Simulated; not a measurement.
# As4Se6, r2SCAN: a self-consistent calculation at fixed positions

Program: an electronic-structure code (development build), plane waves with its own PAW datasets. The cell is a known structure type with other elements put in, then strained and with its atoms displaced. It was generated, and needn't be a real material.

## Input

Lengths are in Å, energies in eV and positions fractional. Keys for the starting density, mixing and convergence are left out.

```yaml
crystal:
  lattice:
    - [0.049835, 3.810581, -0.058843]
    - [6.505256, -1.816314, -0.056725]
    - [0.912723, 0.155161, -8.942628]
  atoms:
    - { symbol: As, position: [0.681995, 0.221978, 0.570442] }
    - { symbol: As, position: [0.410984, 0.786938, 0.463652] }
    - { symbol: As, position: [0.186984, 0.385407, 0.865308] }
    - { symbol: As, position: [0.817706, 0.559833, 0.154118] }
    - { symbol: Se, position: [0.043181, 0.051654, 0.720435] }
    - { symbol: Se, position: [0.962241, 0.907634, 0.31026] }
    - { symbol: Se, position: [0.779025, 0.58001, 0.649695] }
    - { symbol: Se, position: [0.238596, 0.38736, 0.339203] }
    - { symbol: Se, position: [0.427208, 0.743897, 0.983634] }
    - { symbol: Se, position: [0.65216, 0.270636, 0.027505] }
kpoints:
  mp_grid: { grid: [5, 3, 2], shift: [0.5, 0.5, 0.5] }
magnetization:
  spin_polarized: false
scf:
  occupations: { method: fermi_dirac }
  lower_state_search: "off"
hamiltonian:
  pseudopotentials: { kind: paw }
  xc: r2scan
basis:
  ecutwfc: 500
```

## Result

- Free energy: -52326.3420 eV per cell, -5232.6342 eV per atom (its zero depends on the PAW datasets)
- Energy extrapolated to zero smearing: -52326.3288 eV per cell
- Valence electrons: 156
- k-points at the start of the run: 15
- Spin: not polarised

Electrons near each atom are the smooth valence density's integral over a sphere (radii in Å: As 1.40, Se 1.40). The spheres may overlap, only waves up to 11 Å⁻¹ are summed, and the values aren't ionic charges.

| Atom | Electrons |
|---|---|
| As 1 | 13.91 |
| As 2 | 13.91 |
| As 3 | 13.95 |
| As 4 | 14.02 |
| Se 5 | 15.04 |
| Se 6 | 15.08 |
| Se 7 | 14.99 |
| Se 8 | 14.94 |
| Se 9 | 14.93 |
| Se 10 | 15.21 |

Long-wave Fourier components of the smooth valence density, as its integral over the cell times exp(-iG·r), in electrons:

| h k l | d, Å | Re | Im |
|---|---|---|---|
| 0 0 1 | 8.927 | -4.56 | 0.94 |
| 0 1 0 | 6.486 | -17.5 | -2.98 |
| 0 1 1 | 5.557 | -1.28 | -0.10 |
| 0 1 -1 | 4.984 | -26.7 | -8.67 |
| 0 0 2 | 4.463 | 6.43 | -1.48 |
| 0 1 2 | 3.890 | -6.57 | 9.48 |
| 1 0 0 | 3.677 | 3.51 | 8.04 |
| 1 -1 0 | 3.631 | 4.99 | 2.19 |
| 0 1 -2 | 3.495 | -2.38 | -2.69 |
| 1 0 1 | 3.477 | -8.35 | 0.13 |
| 1 -1 -1 | 3.366 | -3.07 | 1.86 |
| 1 -1 1 | 3.361 | -9.87 | 1.05 |
| 1 0 -1 | 3.328 | -5.58 | -2.12 |
| 0 2 0 | 3.243 | -11.0 | 11.4 |

This state isn't known to be the ground state.
